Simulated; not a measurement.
# YAs, a composed functional: a self-consistent calculation at fixed positions

Program: an electronic-structure code (development build), plane waves with its own PAW datasets. The cell is strained, with displaced atoms. It was generated, and needn't be a real material.

## Input

Lengths are in Å, energies in eV and positions fractional. Keys for the starting density, mixing and convergence are left out.

```yaml
crystal:
  lattice:
    - [0.052846, 2.71904, 2.802942]
    - [2.981736, 0.006365, 2.849424]
    - [3.036175, 2.81996, -0.048074]
  atoms:
    - { symbol: "Y", position: [0.438525, 0.554425, 0.469861] }
    - { symbol: As, position: [0.124303, 0.989682, 0.957389] }
kpoints:
  mp_grid: { grid: [6, 5, 5], shift: [0.5, 0.0, 0.0] }
magnetization:
  spin_polarized: false
scf:
  occupations: { method: fermi_dirac }
  lower_state_search: "off"
hamiltonian:
  pseudopotentials: { kind: paw }
  xc:
    exchange: { pbe: { weight: 1.0, kappa: 0.65, mu: 0.2367 } }
    correlation: { pbe: { weight: 1.0, beta: 0.0579 } }
basis:
  ecutwfc: 420
```

## Result

- Free energy: -8724.1236 eV per cell, -4362.0618 eV per atom (its zero depends on the PAW datasets)
- Energy extrapolated to zero smearing: -8724.1235 eV per cell
- Valence electrons: 26
- k-points at the start of the run: 75
- Spin: not polarised

Electrons near each atom are the smooth valence density's integral over a sphere (radii in Å: Y 1.40, As 1.40). The spheres may overlap, only waves up to 11 Å⁻¹ are summed, and the values aren't ionic charges.

| Atom | Electrons |
|---|---|
| Y 1 | 9.14 |
| As 2 | 14.49 |

Long-wave Fourier components of the smooth valence density, as its integral over the cell times exp(-iG·r), in electrons:

| h k l | d, Å | Re | Im |
|---|---|---|---|
| 0 0 1 | 3.385 | 4.70 | 1.77 |
| 1 1 1 | 3.306 | 4.05 | -6.06 |
| 0 1 0 | 3.301 | 5.27 | 2.66 |
| 1 0 0 | 3.226 | 2.26 | -9.71 |
| 0 1 1 | 2.981 | 14.8 | 2.52 |
| 1 1 0 | 2.849 | 12.3 | -6.24 |
| 1 0 1 | 2.764 | 12.2 | -2.18 |
| 1 1 2 | 2.066 | 9.95 | -0.14 |
| 1 2 1 | 2.060 | 9.82 | -3.10 |
| 1 0 -1 | 2.059 | 6.64 | -5.78 |
| 0 1 -1 | 2.018 | 9.44 | -2.83 |
| 1 -1 0 | 1.990 | 6.80 | -3.44 |
| 2 1 1 | 1.951 | 4.51 | -4.98 |
| 0 1 2 | 1.802 | 2.95 | 3.49 |

This state isn't known to be the ground state.
